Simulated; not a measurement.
# NiFe, PBE: a self-consistent calculation at fixed positions

Program: an electronic-structure code (development build), plane waves with its own PAW datasets. The cell is a known structure type with other elements put in, at an estimated volume. It was generated, and needn't be a real material.

## Input

Lengths are in Å, energies in eV and positions fractional. Keys for the starting density, mixing and convergence are left out.

```yaml
crystal:
  lattice:
    - [2.57307384, 0.0, 0.0]
    - [0.0, 2.57307384, 0.0]
    - [0.0, 0.0, 3.63887592]
  atoms:
    - { symbol: Ni, position: [0.0, 0.0, 0.0], spin: 1.85, spin_axis: [-0.1012, -0.32242, -0.94117] }
    - { symbol: Fe, position: [0.5, 0.5, 0.5], spin: 3.7, spin_axis: [-0.71824, 0.55631, 0.41791] }
kpoints:
  mp_grid: { grid: [7, 7, 5], shift: [0.5, 0.5, 0.0] }
magnetization:
  noncollinear: true
  spin_orbit: false
scf:
  occupations: { method: fermi_dirac, width: 0.0894 }
hamiltonian:
  pseudopotentials: { kind: paw }
  xc: pbe
basis:
  ecutwfc: 420
```

## Result

The moments were held by a constraint that the input above leaves out: spin_locking {"lock_directions": true}.

- Free energy: -10320.1296 eV per cell, -5160.0648 eV per atom (its zero depends on the PAW datasets)
- Energy extrapolated to zero smearing: -10320.0901 eV per cell
- Valence electrons: 34
- k-points at the start of the run: 30
- Spin: spinor wavefunctions
- Total spin moment of the cell: about (-2.0, 1.5, 1.1) μB

Electrons near each atom are the smooth valence density's integral over a sphere (radii in Å: Ni 1.38, Fe 1.40). The spheres may overlap, only waves up to 11 Å⁻¹ are summed, and the values aren't ionic charges. The spin moments are the program's own, under a smooth weight round each atom that overlaps its neighbours', so an atom can show some of a neighbour's spin and they needn't add up to the total.

| Atom | Electrons | Spin moment (x, y, z), μB |
|---|---|---|
| Ni 1 | 17.82 | -0.03, 0.02, 0.02 |
| Fe 2 | 15.77 | -1.91, 1.48, 1.11 |

Long-wave Fourier components of the smooth valence density, as its integral over the cell times exp(-iG·r), in electrons:

| h k l | d, Å | Re | Im |
|---|---|---|---|
| 0 0 1 | 3.639 | 2.19 | 0.00 |
| 0 1 0 | 2.573 | 2.21 | 0.00 |
| 1 0 0 | 2.573 | 2.21 | 0.00 |
| 0 1 1 | 2.101 | 19.6 | 0.00 |
| 0 1 -1 | 2.101 | 19.6 | 0.00 |
| 1 0 1 | 2.101 | 19.6 | 0.00 |
| 1 0 -1 | 2.101 | 19.6 | 0.00 |
| 1 1 0 | 1.819 | 17.2 | 0.00 |
| 1 -1 0 | 1.819 | 17.2 | 0.00 |
| 0 0 2 | 1.819 | 17.2 | 0.00 |
| 1 1 1 | 1.627 | 1.95 | 0.00 |
| 1 1 -1 | 1.627 | 1.95 | 0.00 |
| 1 -1 1 | 1.627 | 1.95 | 0.00 |
| 1 -1 -1 | 1.627 | 1.95 | 0.00 |
